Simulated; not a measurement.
# C2PtRb2, PBE: a self-consistent calculation at fixed positions

Program: an electronic-structure code (development build), plane waves with its own PAW datasets. The cell matches entry 1526414 of the Crystallography Open Database, at 1.028 times its volume per atom.

## Input

Lengths are in Å, energies in eV and positions fractional. Keys for the starting density, mixing and convergence are left out.

```yaml
crystal:
  lattice:
    - [5.418562, 0.0, 0.0]
    - [-2.709281, 4.692615, 0.0]
    - [0.0, 0.0, 5.272924]
  atoms:
    - { symbol: C, position: [0.0, 0.0, 0.3794] }
    - { symbol: C, position: [0.0, 0.0, 0.6206] }
    - { symbol: Pt, position: [0.0, 0.0, 0.0] }
    - { symbol: Rb, position: [0.3333, 0.6667, 0.2758] }
    - { symbol: Rb, position: [0.6667, 0.3333, 0.7242] }
kpoints:
  mp_grid: { grid: [4, 4, 4], shift: [0.0, 0.0, 0.0] }
magnetization:
  spin_polarized: false
scf:
  occupations: { method: fermi_dirac }
  lower_state_search: "off"
hamiltonian:
  pseudopotentials: { kind: paw }
  xc: pbe
basis:
  ecutwfc: 420
```

## Result

- Free energy: -19559.9311 eV per cell, -3911.9862 eV per atom (its zero depends on the PAW datasets)
- Energy extrapolated to zero smearing: -19559.9305 eV per cell
- Valence electrons: 44
- k-points at the start of the run: 24
- Spin: not polarised

Electrons near each atom are the smooth valence density's integral over a sphere (radii in Å: C 1.06, Pt 1.40, Rb 1.40). The spheres may overlap, only waves up to 11 Å⁻¹ are summed, and the values aren't ionic charges.

| Atom | Electrons |
|---|---|
| C 1 | 4.29 |
| C 2 | 4.29 |
| Pt 3 | 17.23 |
| Rb 4 | 7.47 |
| Rb 5 | 7.47 |

Long-wave Fourier components of the smooth valence density, as its integral over the cell times exp(-iG·r), in electrons:

| h k l | d, Å | Re | Im |
|---|---|---|---|
| 0 0 1 | 5.273 | 8.17 | 0.00 |
| 0 1 0 | 4.693 | 15.0 | 0.00 |
| 1 0 0 | 4.693 | 15.0 | 0.00 |
| 1 -1 0 | 4.693 | 15.0 | 0.00 |
| 0 1 1 | 3.506 | 17.8 | 0.00 |
| 0 1 -1 | 3.506 | 0.66 | 0.00 |
| 1 0 1 | 3.506 | 0.66 | 0.00 |
| 1 0 -1 | 3.506 | 17.8 | 0.00 |
| 1 -1 1 | 3.506 | 17.8 | 0.00 |
| 1 -1 -1 | 3.506 | 0.66 | 0.00 |
| 1 1 0 | 2.709 | 20.9 | 0.00 |
| 2 -1 0 | 2.709 | 20.9 | 0.00 |
| 1 -2 0 | 2.709 | 20.9 | 0.00 |
| 0 0 2 | 2.636 | 3.30 | 0.00 |

This state isn't known to be the ground state.
